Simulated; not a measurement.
# B2Ce, PBE: a self-consistent calculation at fixed positions

Program: an electronic-structure code (development build), plane waves with its own PAW datasets. The cell is a known structure type with other elements put in, then strained and with its atoms displaced. It was generated, and needn't be a real material.

## Input

Lengths are in Å, energies in eV and positions fractional. Keys for the starting density, mixing and convergence are left out.

```yaml
crystal:
  lattice:
    - [3.568336, 0.00705, -0.005581]
    - [-1.778063, 3.114915, 0.022113]
    - [-0.006041, 0.024151, 3.880243]
  atoms:
    - { symbol: B, position: [0.31389, 0.652897, 0.553756] }
    - { symbol: B, position: [0.734339, 0.40933, 0.484551] }
    - { symbol: Ce, position: [0.987239, 0.933439, 0.064871] }
kpoints:
  mp_grid: { grid: [6, 6, 5], shift: [0.5, 0.5, 0.0] }
magnetization:
  spin_polarized: false
scf:
  occupations: { method: fermi_dirac }
  lower_state_search: "off"
hamiltonian:
  pseudopotentials: { kind: paw }
  xc: pbe
basis:
  ecutwfc: 420
```

## Result

- Free energy: -6887.4615 eV per cell, -2295.8205 eV per atom (its zero depends on the PAW datasets)
- Energy extrapolated to zero smearing: -6887.4141 eV per cell
- Valence electrons: 18
- k-points at the start of the run: 90
- Spin: not polarised

Electrons near each atom are the smooth valence density's integral over a sphere (radii in Å: B 1.15, Ce 1.40). The spheres may overlap, only waves up to 11 Å⁻¹ are summed, and the values aren't ionic charges.

| Atom | Electrons |
|---|---|
| B 1 | 2.70 |
| B 2 | 2.81 |
| Ce 3 | 9.51 |

Long-wave Fourier components of the smooth valence density, as its integral over the cell times exp(-iG·r), in electrons:

| h k l | d, Å | Re | Im |
|---|---|---|---|
| 0 0 1 | 3.880 | 2.36 | -2.22 |
| 0 1 0 | 3.118 | 2.29 | 2.45 |
| 1 0 0 | 3.103 | 4.09 | 0.51 |
| 1 -1 0 | 3.092 | 3.04 | -1.68 |
| 0 1 1 | 2.446 | 3.86 | -0.26 |
| 1 -1 -1 | 2.429 | 4.11 | 0.43 |
| 1 0 1 | 2.427 | 3.51 | -1.16 |
| 1 0 -1 | 2.419 | 2.47 | 1.29 |
| 0 1 -1 | 2.416 | 3.45 | 1.89 |
| 1 -1 1 | 2.408 | 2.51 | -1.87 |
| 0 0 2 | 1.940 | 1.40 | -0.99 |
| 1 1 0 | 1.799 | 1.00 | 0.22 |
| 1 -2 0 | 1.793 | 1.00 | -0.35 |
| 2 -1 0 | 1.784 | 1.07 | -0.23 |

This state isn't known to be the ground state.
